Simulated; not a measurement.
# MnZn7F16, r2SCAN: a self-consistent calculation at fixed positions

Program: an electronic-structure code (development build), plane waves with its own PAW datasets. The cell is a crystal's, with a point defect. It was generated, and needn't be a real material.

## Input

Lengths are in Å, energies in eV and positions fractional. Keys for the starting density, mixing and convergence are left out.

```yaml
crystal:
  lattice:
    - [4.6564366, 4.6564366, 0.0]
    - [-4.6564366, 4.6564366, 0.0]
    - [0.0, 0.0, 6.14649631]
  atoms:
    - { symbol: Mn, position: [0.0, 0.0, 0.0], spin: 5.0 }
    - { symbol: Zn, position: [0.0, 0.0, 0.5] }
    - { symbol: Zn, position: [0.5, 0.5, 0.0] }
    - { symbol: Zn, position: [0.5, 0.5, 0.5] }
    - { symbol: Zn, position: [0.5, 0.0, 0.25] }
    - { symbol: Zn, position: [0.5, 0.0, 0.75] }
    - { symbol: Zn, position: [0.0, 0.5, 0.25] }
    - { symbol: Zn, position: [0.0, 0.5, 0.75] }
    - { symbol: F, position: [0.304, 0.0, 0.0] }
    - { symbol: F, position: [0.304, 0.0, 0.5] }
    - { symbol: F, position: [0.804, 0.5, 0.0] }
    - { symbol: F, position: [0.804, 0.5, 0.5] }
    - { symbol: F, position: [0.696, 0.0, 0.0] }
    - { symbol: F, position: [0.696, 0.0, 0.5] }
    - { symbol: F, position: [0.196, 0.5, 0.0] }
    - { symbol: F, position: [0.196, 0.5, 0.5] }
    - { symbol: F, position: [0.5, 0.696, 0.25] }
    - { symbol: F, position: [0.5, 0.696, 0.75] }
    - { symbol: F, position: [0.0, 0.196, 0.25] }
    - { symbol: F, position: [0.0, 0.196, 0.75] }
    - { symbol: F, position: [0.5, 0.304, 0.25] }
    - { symbol: F, position: [0.5, 0.304, 0.75] }
    - { symbol: F, position: [0.0, 0.804, 0.25] }
    - { symbol: F, position: [0.0, 0.804, 0.75] }
kpoints:
  mp_grid: { grid: [3, 3, 3], shift: [0.0, 0.0, 0.0] }
magnetization:
  spin_polarized: true
scf:
  occupations: { method: fermi_dirac, width: 0.024 }
hamiltonian:
  pseudopotentials: { kind: paw }
  xc: r2scan
basis:
  ecutwfc: 500
```

## Result

- Free energy: -40155.9236 eV per cell, -1673.1635 eV per atom (its zero depends on the PAW datasets)
- Energy extrapolated to zero smearing: -40155.9236 eV per cell
- Valence electrons: 211
- k-points at the start of the run: 8
- Spin: collinear

Electrons near each atom are the smooth valence density's integral over a sphere (radii in Å: Mn 1.40, Zn 1.40, F 0.96). The spheres may overlap, only waves up to 11 Å⁻¹ are summed, and the values aren't ionic charges. The spin moments are the program's own, from other spheres that don't overlap.

| Atom | Electrons | Spin moment, μB |
|---|---|---|
| Mn 1 | 14.67 | 4.11 |
| Zn 2 | 11.70 | 0.00 |
| Zn 3 | 11.70 | 0.00 |
| Zn 4 | 11.71 | 0.00 |
| Zn 5 | 11.71 | 0.00 |
| Zn 6 | 11.71 | 0.00 |
| Zn 7 | 11.71 | 0.00 |
| Zn 8 | 11.71 | 0.00 |
| F 9 | 6.79 | 0.04 |
| F 10 | 6.78 | 0.00 |
| F 11 | 6.78 | 0.00 |
| F 12 | 6.78 | 0.00 |
| F 13 | 6.79 | 0.04 |
| F 14 | 6.78 | 0.00 |
| F 15 | 6.78 | 0.00 |
| F 16 | 6.78 | 0.00 |
| F 17 | 6.78 | 0.00 |
| F 18 | 6.78 | 0.00 |
| F 19 | 6.79 | 0.04 |
| F 20 | 6.79 | 0.04 |
| F 21 | 6.78 | 0.00 |
| F 22 | 6.78 | 0.00 |
| F 23 | 6.79 | 0.04 |
| F 24 | 6.79 | 0.04 |

Long-wave Fourier components of the smooth valence density, as its integral over the cell times exp(-iG·r), in electrons:

| h k l | d, Å | Re | Im |
|---|---|---|---|
| 0 1 0 | 6.585 | 2.72 | 0.00 |
| 1 0 0 | 6.585 | 2.73 | 0.00 |
| 0 0 1 | 6.146 | 2.68 | 0.00 |
| 1 1 0 | 4.656 | 2.49 | 0.00 |
| 1 -1 0 | 4.656 | 2.49 | 0.00 |
| 1 0 1 | 4.493 | 2.45 | 0.00 |
| 1 0 -1 | 4.493 | 2.45 | 0.00 |
| 0 1 1 | 4.493 | 2.48 | 0.00 |
| 0 1 -1 | 4.493 | 2.48 | 0.00 |
| 1 1 1 | 3.712 | 2.26 | 0.00 |
| 1 1 -1 | 3.712 | 2.26 | 0.00 |
| 1 -1 1 | 3.712 | 2.26 | 0.00 |
| 1 -1 -1 | 3.712 | 2.26 | 0.00 |
| 0 2 0 | 3.293 | 82.1 | 0.00 |

This state isn't known to be the ground state.
